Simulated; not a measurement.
# GdCuGa3, PBE +U: a self-consistent calculation at fixed positions

Program: an electronic-structure code (development build), plane waves with its own PAW datasets. The cell is strained, with displaced atoms. It was generated, and needn't be a real material.

## Input

Lengths are in Å, energies in eV and positions fractional. Keys for the starting density, mixing and convergence are left out.

```yaml
crystal:
  lattice:
    - [0.045197, 4.176389, 0.012774]
    - [3.968, 0.045197, 0.04121]
    - [1.953909, 2.094461, -4.97237]
  atoms:
    - { symbol: Gd, position: [0.063554, 0.051546, 0.8267] }
    - { symbol: Cu, position: [0.403736, 0.4118, 0.055042] }
    - { symbol: Ga, position: [0.781942, 0.414739, 0.320317] }
    - { symbol: Ga, position: [0.373155, 0.856829, 0.308103] }
    - { symbol: Ga, position: [0.811074, 0.759934, 0.502706] }
kpoints:
  mp_grid: { grid: [5, 5, 4], shift: [0.0, 0.0, 0.0] }
magnetization:
  spin_polarized: true
scf:
  occupations: { method: fermi_dirac }
hamiltonian:
  pseudopotentials: { kind: paw }
  xc: pbe
  hubbard:
    projectors: all-electron-ortho-atomic
    sites:
      - { species: Cu, l: d, u_eff: 5.74 }
      - { species: Gd, l: f, u_eff: 2.48 }
basis:
  ecutwfc: 420
```

## Result

- Free energy: -27304.9683 eV per cell, -5460.9937 eV per atom (its zero depends on the PAW datasets)
- Energy extrapolated to zero smearing: -27304.9436 eV per cell
- Valence electrons: 76
- k-points at the start of the run: 51
- Spin: collinear
- Total spin moment of the cell: about 7.1 μB

Electrons near each atom are the smooth valence density's integral over a sphere (radii in Å: Gd 1.40, Cu 1.40, Ga 1.40). The spheres may overlap, only waves up to 11 Å⁻¹ are summed, and the values aren't ionic charges. The spin moments are the program's own, from other spheres that don't overlap.

| Atom | Electrons | Spin moment, μB |
|---|---|---|
| Gd 1 | 15.70 | 7.04 |
| Cu 2 | 18.87 | 0.00 |
| Ga 3 | 12.74 | -0.01 |
| Ga 4 | 12.67 | -0.01 |
| Ga 5 | 12.84 | -0.01 |

Long-wave Fourier components of the smooth valence density, as its integral over the cell times exp(-iG·r), in electrons:

| h k l | d, Å | Re | Im |
|---|---|---|---|
| 0 0 1 | 4.998 | 2.83 | -13.5 |
| 1 0 0 | 3.861 | -2.98 | -1.75 |
| 1 0 1 | 3.845 | -6.03 | -2.48 |
| 0 1 0 | 3.714 | -3.75 | 0.62 |
| 0 1 1 | 3.661 | -3.40 | -3.58 |
| 1 1 1 | 2.908 | 9.64 | 13.2 |
| 1 -1 0 | 2.845 | 17.7 | -8.52 |
| 1 0 -1 | 2.612 | -10.6 | -33.3 |
| 1 0 2 | 2.597 | -11.0 | 14.3 |
| 0 1 -1 | 2.578 | -8.40 | -29.9 |
| 1 1 0 | 2.535 | 8.21 | -5.88 |
| 0 1 2 | 2.526 | -15.3 | 14.2 |
| 0 0 2 | 2.499 | 2.29 | 10.0 |
| 1 1 2 | 2.493 | 14.5 | 31.9 |

This state isn't known to be the ground state.
